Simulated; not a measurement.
# Tl2Sn2Sb, r2SCAN: a self-consistent calculation at fixed positions

Program: an electronic-structure code (development build), plane waves with its own PAW datasets. The cell is a crystal's, with a point defect. It was generated, and needn't be a real material.

## Input

Lengths are in Å, energies in eV and positions fractional. Keys for the starting density, mixing and convergence are left out.

```yaml
crystal:
  lattice:
    - [2.096744, 3.759213, 0.128556]
    - [-2.153558, 3.792014, -0.055227]
    - [0.555193, 0.127895, 12.829901]
  atoms:
    - { symbol: Tl, position: [0.317232, 0.359364, 0.697506] }
    - { symbol: Tl, position: [0.606629, 0.72788, 0.202433] }
    - { symbol: Sn, position: [0.999633, 0.048953, 0.994604] }
    - { symbol: Sn, position: [0.065002, 0.969821, 0.51515] }
    - { symbol: Sb, position: [0.449565, 0.292216, 0.37822] }
kpoints:
  mp_grid: { grid: [5, 5, 2], shift: [0.0, 0.0, 0.5] }
magnetization:
  spin_polarized: false
scf:
  occupations: { method: fermi_dirac }
  lower_state_search: "off"
hamiltonian:
  pseudopotentials: { kind: paw }
  xc: r2scan
basis:
  ecutwfc: 500
```

## Result

- Free energy: -41491.7324 eV per cell, -8298.3465 eV per atom (its zero depends on the PAW datasets)
- Energy extrapolated to zero smearing: -41491.6783 eV per cell
- Valence electrons: 69
- k-points at the start of the run: 25
- Spin: not polarised

Electrons near each atom are the smooth valence density's integral over a sphere (radii in Å: Tl 1.40, Sn 1.40, Sb 1.40). The spheres may overlap, only waves up to 11 Å⁻¹ are summed, and the values aren't ionic charges.

| Atom | Electrons |
|---|---|
| Tl 1 | 11.15 |
| Tl 2 | 11.19 |
| Sn 3 | 11.93 |
| Sn 4 | 12.12 |
| Sb 5 | 13.03 |

Long-wave Fourier components of the smooth valence density, as its integral over the cell times exp(-iG·r), in electrons:

| h k l | d, Å | Re | Im |
|---|---|---|---|
| 0 0 1 | 12.792 | -10.7 | -8.44 |
| 0 0 2 | 6.396 | 6.68 | -1.37 |
| 0 0 3 | 4.264 | 8.16 | -3.74 |
| 1 1 0 | 3.775 | 9.98 | 5.75 |
| 0 1 0 | 3.722 | 9.26 | -9.29 |
| 1 0 0 | 3.670 | -1.58 | -9.37 |
| 1 1 1 | 3.641 | -6.34 | -10.6 |
| 0 1 -1 | 3.639 | -3.95 | 7.80 |
| 1 0 1 | 3.610 | 17.0 | 20.8 |
| 1 1 -1 | 3.600 | 6.46 | -14.6 |
| 0 1 1 | 3.512 | 9.60 | 6.06 |
| 1 0 -1 | 3.450 | -3.06 | -0.86 |
| 0 1 -2 | 3.313 | 11.0 | -2.91 |
| 1 0 2 | 3.307 | 24.4 | -6.77 |

This state isn't known to be the ground state.
